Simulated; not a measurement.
# Sr4Cd2Pt4, r2SCAN: a self-consistent calculation at fixed positions

Program: an electronic-structure code (development build), plane waves with its own PAW datasets. The cell is a known structure type with other elements put in, at an estimated volume. It was generated, and needn't be a real material.

## Input

Lengths are in Å, energies in eV and positions fractional. Keys for the starting density, mixing and convergence are left out.

```yaml
crystal:
  lattice:
    - [4.371051, 0.0, 0.0]
    - [2.185526, -8.309707, 0.0]
    - [0.0, 0.0, -7.460744]
  atoms:
    - { symbol: Sr, position: [0.29708, 0.40584, 0.39476] }
    - { symbol: Sr, position: [0.70292, 0.59416, 0.89476] }
    - { symbol: Sr, position: [0.46603, 0.06794, 0.73448] }
    - { symbol: Sr, position: [0.53397, 0.93206, 0.23448] }
    - { symbol: Cd, position: [0.09575, 0.8085, 0.57788] }
    - { symbol: Cd, position: [0.90425, 0.1915, 0.07788] }
    - { symbol: Pt, position: [0.06294, 0.87412, 0.94128] }
    - { symbol: Pt, position: [0.93706, 0.12588, 0.44128] }
    - { symbol: Pt, position: [0.32509, 0.34982, 0.98596] }
    - { symbol: Pt, position: [0.67491, 0.65018, 0.48596] }
kpoints:
  mp_grid: { grid: [4, 2, 3], shift: [0.5, 0.5, 0.0] }
magnetization:
  spin_polarized: false
scf:
  occupations: { method: fermi_dirac, width: 0.0488 }
  lower_state_search: "off"
hamiltonian:
  pseudopotentials: { kind: paw }
  xc: r2scan
basis:
  ecutwfc: 500
```

## Result

- Free energy: -80910.3514 eV per cell, -8091.0351 eV per atom (its zero depends on the PAW datasets)
- Energy extrapolated to zero smearing: -80910.3352 eV per cell
- Valence electrons: 152
- k-points at the start of the run: 8
- Spin: not polarised

Electrons near each atom are the smooth valence density's integral over a sphere (radii in Å: Sr 1.40, Cd 1.40, Pt 1.40). The spheres may overlap, only waves up to 11 Å⁻¹ are summed, and the values aren't ionic charges.

| Atom | Electrons |
|---|---|
| Sr 1 | 8.04 |
| Sr 2 | 8.04 |
| Sr 3 | 8.09 |
| Sr 4 | 8.09 |
| Cd 5 | 18.93 |
| Cd 6 | 18.93 |
| Pt 7 | 17.02 |
| Pt 8 | 17.02 |
| Pt 9 | 17.07 |
| Pt 10 | 17.07 |

Long-wave Fourier components of the smooth valence density, as its integral over the cell times exp(-iG·r), in electrons:

| h k l | d, Å | Re | Im |
|---|---|---|---|
| 0 1 0 | 8.310 | 18.9 | 0.00 |
| 0 1 1 | 5.551 | -20.1 | -26.2 |
| 0 1 -1 | 5.551 | 20.1 | -26.2 |
| 1 1 0 | 4.227 | 23.6 | 0.00 |
| 1 0 0 | 4.227 | 23.6 | 0.00 |
| 0 2 0 | 4.155 | -19.6 | 0.00 |
| 0 0 2 | 3.730 | 53.4 | 5.77 |
| 1 0 1 | 3.678 | 9.35 | -8.22 |
| 1 0 -1 | 3.678 | -9.35 | -8.22 |
| 1 1 1 | 3.678 | -9.35 | 8.23 |
| 1 1 -1 | 3.678 | 9.35 | 8.23 |
| 0 2 1 | 3.630 | -5.91 | 22.8 |
| 0 2 -1 | 3.630 | 5.91 | 22.8 |
| 1 2 0 | 3.432 | 26.3 | 0.00 |

This state isn't known to be the ground state.
